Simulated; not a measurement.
# Ge2S2Yb2, r2SCAN: a self-consistent calculation at fixed positions

Program: an electronic-structure code (development build), plane waves with its own PAW datasets. The cell is a known structure type with other elements put in, then strained and with its atoms displaced. It was generated, and needn't be a real material.

## Input

Lengths are in Å, energies in eV and positions fractional. Keys for the starting density, mixing and convergence are left out.

```yaml
crystal:
  lattice:
    - [3.82067, -0.018407, 0.01214]
    - [-0.018407, 3.817869, -0.003766]
    - [0.026455, -0.008208, 8.285359]
  atoms:
    - { symbol: Ge, position: [0.014954, 0.471315, 0.623786] }
    - { symbol: Ge, position: [0.48311, 0.990346, 0.365189] }
    - { symbol: S, position: [0.988574, 0.014508, 0.996922] }
    - { symbol: S, position: [0.509172, 0.483285, 0.996596] }
    - { symbol: Yb, position: [0.024917, 0.495004, 0.277181] }
    - { symbol: Yb, position: [0.488719, 0.010173, 0.690902] }
kpoints:
  mp_grid: { grid: [5, 5, 2], shift: [0.0, 0.5, 0.5] }
magnetization:
  spin_polarized: false
scf:
  occupations: { method: fermi_dirac }
  lower_state_search: standard
hamiltonian:
  pseudopotentials: { kind: paw }
  xc: r2scan
total_charge: 1
basis:
  ecutwfc: 500
```

## Result

- Free energy: -38042.3742 eV per cell, -6340.3957 eV per atom (its zero depends on the PAW datasets)
- Energy extrapolated to zero smearing: -38042.2572 eV per cell
- Valence electrons: 87
- k-points at the start of the run: 25
- Spin: not polarised

Electrons near each atom are the smooth valence density's integral over a sphere (radii in Å: Ge 1.40, S 1.32, Yb 1.40). The spheres may overlap, only waves up to 11 Å⁻¹ are summed, and the values aren't ionic charges.

| Atom | Electrons |
|---|---|
| Ge 1 | 12.88 |
| Ge 2 | 12.88 |
| S 3 | 5.03 |
| S 4 | 5.03 |
| Yb 5 | 22.07 |
| Yb 6 | 22.12 |

Long-wave Fourier components of the smooth valence density, as its integral over the cell times exp(-iG·r), in electrons:

| h k l | d, Å | Re | Im |
|---|---|---|---|
| 0 0 1 | 8.285 | -19.4 | -1.62 |
| 0 0 2 | 4.143 | -25.6 | -6.34 |
| 1 0 0 | 3.821 | -0.17 | -5.99 |
| 0 1 0 | 3.818 | 0.14 | -3.76 |
| 1 0 1 | 3.478 | 1.21 | -15.9 |
| 0 1 -1 | 3.470 | -5.33 | -18.1 |
| 0 1 1 | 3.465 | -0.67 | 19.7 |
| 1 0 -1 | 3.461 | 4.64 | 21.4 |
| 1 0 2 | 2.817 | -1.67 | 0.99 |
| 0 1 -2 | 2.810 | 4.75 | -1.67 |
| 0 1 2 | 2.805 | -0.75 | 3.07 |
| 1 0 -2 | 2.800 | -1.99 | 6.09 |
| 0 0 3 | 2.762 | 39.8 | 8.44 |
| 1 -1 0 | 2.714 | -43.8 | 2.86 |

This state isn't known to be the ground state.
